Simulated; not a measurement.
# B3La3Pt6, r2SCAN: a self-consistent calculation at fixed positions

Program: an electronic-structure code (development build), plane waves with its own PAW datasets. The cell is strained, with displaced atoms. It was generated, and needn't be a real material.

## Input

Lengths are in Å, energies in eV and positions fractional. Keys for the starting density, mixing and convergence are left out.

```yaml
crystal:
  lattice:
    - [5.493988, -0.012898, -0.001479]
    - [-2.758164, 4.781053, 0.01989]
    - [-0.002116, 0.031626, 7.786845]
  atoms:
    - { symbol: B, position: [0.504138, 0.011075, 0.498163] }
    - { symbol: B, position: [0.493389, 0.513184, 0.832863] }
    - { symbol: B, position: [0.995777, 0.494577, 0.172793] }
    - { symbol: La, position: [0.489353, 0.997977, 0.004319] }
    - { symbol: La, position: [0.4904, 0.503371, 0.343044] }
    - { symbol: La, position: [0.004965, 0.509265, 0.671079] }
    - { symbol: Pt, position: [0.144285, 0.292115, 0.997718] }
    - { symbol: Pt, position: [0.852701, 0.148394, 0.32853] }
    - { symbol: Pt, position: [0.699614, 0.854277, 0.656055] }
    - { symbol: Pt, position: [0.855474, 0.699536, 0.999079] }
    - { symbol: Pt, position: [0.14833, 0.847687, 0.333077] }
    - { symbol: Pt, position: [0.316425, 0.168328, 0.664145] }
kpoints:
  mp_grid: { grid: [4, 4, 3], shift: [0.5, 0.5, 0.0] }
magnetization:
  spin_polarized: false
scf:
  occupations: { method: fermi_dirac }
  lower_state_search: "off"
hamiltonian:
  pseudopotentials: { kind: paw }
  xc: r2scan
basis:
  ecutwfc: 500
```

## Result

- Free energy: -94496.1855 eV per cell, -7874.6821 eV per atom (its zero depends on the PAW datasets)
- Energy extrapolated to zero smearing: -94496.1228 eV per cell
- Valence electrons: 150
- k-points at the start of the run: 24
- Spin: not polarised

Electrons near each atom are the smooth valence density's integral over a sphere (radii in Å: B 1.15, La 1.40, Pt 1.40). The spheres may overlap, only waves up to 11 Å⁻¹ are summed, and the values aren't ionic charges.

| Atom | Electrons |
|---|---|
| B 1 | 3.21 |
| B 2 | 3.14 |
| B 3 | 3.18 |
| La 4 | 8.28 |
| La 5 | 8.30 |
| La 6 | 8.28 |
| Pt 7 | 17.24 |
| Pt 8 | 17.31 |
| Pt 9 | 17.27 |
| Pt 10 | 17.23 |
| Pt 11 | 17.27 |
| Pt 12 | 17.28 |

Long-wave Fourier components of the smooth valence density, as the integral over the cell of the density times exp(-iG·r), in electrons:

| h k l | d, Å | Re | Im |
|---|---|---|---|
| 0 0 1 | 7.787 | -1.07 | -0.55 |
| 0 1 0 | 4.774 | 15.5 | -0.55 |
| 1 -1 0 | 4.772 | 15.8 | 0.24 |
| 1 0 0 | 4.752 | 15.8 | -0.61 |
| 0 1 1 | 4.085 | -14.2 | -2.29 |
| 1 -1 -1 | 4.077 | 6.15 | -14.9 |
| 1 0 1 | 4.063 | 10.4 | -15.8 |
| 1 -1 1 | 4.060 | 7.30 | 12.7 |
| 0 1 -1 | 4.056 | -16.0 | 1.34 |
| 1 0 -1 | 4.050 | 10.2 | 14.5 |
| 0 0 2 | 3.893 | 1.46 | -0.59 |
| 0 1 2 | 3.029 | -8.16 | 0.42 |
| 1 -1 -2 | 3.023 | 5.88 | 6.60 |
| 1 0 2 | 3.017 | 5.33 | 9.66 |

This state isn't known to be the ground state.
